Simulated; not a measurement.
# MoCl6Rb2, a composed functional: a self-consistent calculation at fixed positions

Program: an electronic-structure code (development build), plane waves with its own PAW datasets. The cell is a known structure type with other elements put in, then strained and with its atoms displaced. It was generated, and needn't be a real material.

## Input

Lengths are in Å, energies in eV and positions fractional. Keys for the starting density, mixing and convergence are left out.

```yaml
crystal:
  lattice:
    - [-0.000899, 5.115756, 5.115346]
    - [5.117597, -0.000293, 5.11474]
    - [5.119217, 5.116771, -0.001913]
  atoms:
    - { symbol: Mo, position: [0.998141, 0.004093, 0.998434] }
    - { symbol: Cl, position: [0.783592, 0.236735, 0.227868] }
    - { symbol: Cl, position: [0.226272, 0.772756, 0.230358] }
    - { symbol: Cl, position: [0.231433, 0.75417, 0.768292] }
    - { symbol: Cl, position: [0.769302, 0.237299, 0.754628] }
    - { symbol: Cl, position: [0.250479, 0.238852, 0.759926] }
    - { symbol: Cl, position: [0.778512, 0.74683, 0.240532] }
    - { symbol: Rb, position: [0.251172, 0.249744, 0.271554] }
    - { symbol: Rb, position: [0.748834, 0.752538, 0.742645] }
kpoints:
  mp_grid: { grid: [3, 3, 3], shift: [0.0, 0.0, 0.0] }
magnetization:
  spin_polarized: false
scf:
  occupations: { method: fermi_dirac, width: 0.0354 }
  lower_state_search: "off"
hamiltonian:
  pseudopotentials: { kind: paw }
  xc: { exchange: { b88: 0.25, rpw86: 0.75 }, correlation: pbesol }
basis:
  ecutwfc: 420
```

## Result

- Free energy: -18191.0548 eV per cell, -2021.2283 eV per atom (its zero depends on the PAW datasets)
- Energy extrapolated to zero smearing: -18191.0205 eV per cell
- Valence electrons: 74
- k-points at the start of the run: 14
- Spin: not polarised

Electrons near each atom are the smooth valence density's integral over a sphere (radii in Å: Mo 1.40, Cl 1.28, Rb 1.40). The spheres may overlap, only waves up to 11 Å⁻¹ are summed, and the values aren't ionic charges.

| Atom | Electrons |
|---|---|
| Mo 1 | 12.46 |
| Cl 2 | 6.23 |
| Cl 3 | 6.24 |
| Cl 4 | 6.20 |
| Cl 5 | 6.21 |
| Cl 6 | 6.19 |
| Cl 7 | 6.20 |
| Rb 8 | 7.42 |
| Rb 9 | 7.42 |

Long-wave Fourier components of the smooth valence density, as its integral over the cell times exp(-iG·r), in electrons:

| h k l | d, Å | Re | Im |
|---|---|---|---|
| 0 0 1 | 5.910 | 13.4 | 0.27 |
| 1 0 0 | 5.909 | 16.0 | -0.07 |
| 0 1 0 | 5.908 | 13.9 | -0.29 |
| 1 1 1 | 5.907 | 14.8 | -0.09 |
| 0 1 1 | 5.119 | 9.24 | 0.71 |
| 1 0 1 | 5.116 | 9.32 | -1.27 |
| 1 1 0 | 5.116 | 8.97 | 0.05 |
| 1 0 -1 | 3.619 | 10.7 | 1.47 |
| 1 1 2 | 3.619 | 10.3 | -2.06 |
| 1 -1 0 | 3.619 | 10.7 | -0.51 |
| 0 1 -1 | 3.618 | 10.4 | 0.48 |
| 1 2 1 | 3.618 | 10.3 | -1.06 |
| 2 1 1 | 3.617 | 10.6 | -0.09 |
| 0 1 2 | 3.087 | 8.02 | -0.28 |

This state isn't known to be the ground state.
